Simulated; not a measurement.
# BaF8B2, PBE: a self-consistent calculation at fixed positions

Program: an electronic-structure code (development build), plane waves with its own PAW datasets. The cell is strained, with displaced atoms. It was generated, and needn't be a real material.

## Input

Lengths are in Å, energies in eV and positions fractional. Keys for the starting density, mixing and convergence are left out.

```yaml
crystal:
  lattice:
    - [0.039261, 5.123736, -0.015194]
    - [6.295615, -2.512873, 0.062149]
    - [1.751023, 0.027281, -4.266832]
  atoms:
    - { symbol: Ba, position: [0.0039, 0.004721, 0.00036] }
    - { symbol: F, position: [0.600679, 0.199041, 0.075973] }
    - { symbol: F, position: [0.401111, 0.797094, 0.930633] }
    - { symbol: F, position: [0.77796, 0.550051, 0.144396] }
    - { symbol: F, position: [0.235899, 0.464632, 0.846761] }
    - { symbol: F, position: [0.394409, 0.236222, 0.479538] }
    - { symbol: F, position: [0.150806, 0.762845, 0.542771] }
    - { symbol: F, position: [0.611857, 0.763889, 0.527105] }
    - { symbol: F, position: [0.843203, 0.227268, 0.478758] }
    - { symbol: B, position: [0.647725, 0.309859, 0.289341] }
    - { symbol: B, position: [0.347138, 0.69363, 0.712572] }
kpoints:
  mp_grid: { grid: [4, 3, 4], shift: [0.0, 0.5, 0.0] }
magnetization:
  spin_polarized: false
scf:
  occupations: { method: fermi_dirac }
  lower_state_search: "off"
hamiltonian:
  pseudopotentials: { kind: paw }
  xc: pbe
basis:
  ecutwfc: 420
```

## Result

- Free energy: -12741.4746 eV per cell, -1158.3159 eV per atom (its zero depends on the PAW datasets)
- Energy extrapolated to zero smearing: -12741.4746 eV per cell
- Valence electrons: 72
- k-points at the start of the run: 26
- Spin: not polarised

Electrons near each atom are the smooth valence density's integral over a sphere (radii in Å: Ba 1.40, F 0.96, B 1.15). The spheres may overlap, only waves up to 11 Å⁻¹ are summed, and the values aren't ionic charges.

| Atom | Electrons |
|---|---|
| Ba 1 | 7.30 |
| F 2 | 6.84 |
| F 3 | 6.85 |
| F 4 | 6.83 |
| F 5 | 6.88 |
| F 6 | 6.85 |
| F 7 | 6.85 |
| F 8 | 6.83 |
| F 9 | 6.80 |
| B 10 | 5.79 |
| B 11 | 6.35 |

Long-wave Fourier components of the smooth valence density, as its integral over the cell times exp(-iG·r), in electrons:

| h k l | d, Å | Re | Im |
|---|---|---|---|
| 0 1 0 | 5.863 | -0.67 | 0.52 |
| 1 0 0 | 4.715 | -7.45 | 0.15 |
| 1 -1 0 | 4.674 | -7.04 | 0.18 |
| 0 1 1 | 4.302 | -10.3 | 0.16 |
| 0 0 1 | 4.282 | -1.27 | 1.07 |
| 1 0 1 | 3.447 | 14.7 | -0.24 |
| 1 -1 -1 | 3.408 | 13.5 | 0.22 |
| 1 1 0 | 3.126 | 7.07 | 0.86 |
| 1 -2 0 | 3.090 | 6.48 | 0.05 |
| 0 2 1 | 2.992 | 15.8 | -0.65 |
| 1 1 1 | 2.989 | -1.22 | 0.20 |
| 0 1 -1 | 2.972 | 6.10 | 0.90 |
| 1 -1 1 | 2.955 | -14.4 | -0.33 |
| 1 0 -1 | 2.950 | -14.9 | -0.39 |

This state isn't known to be the ground state.
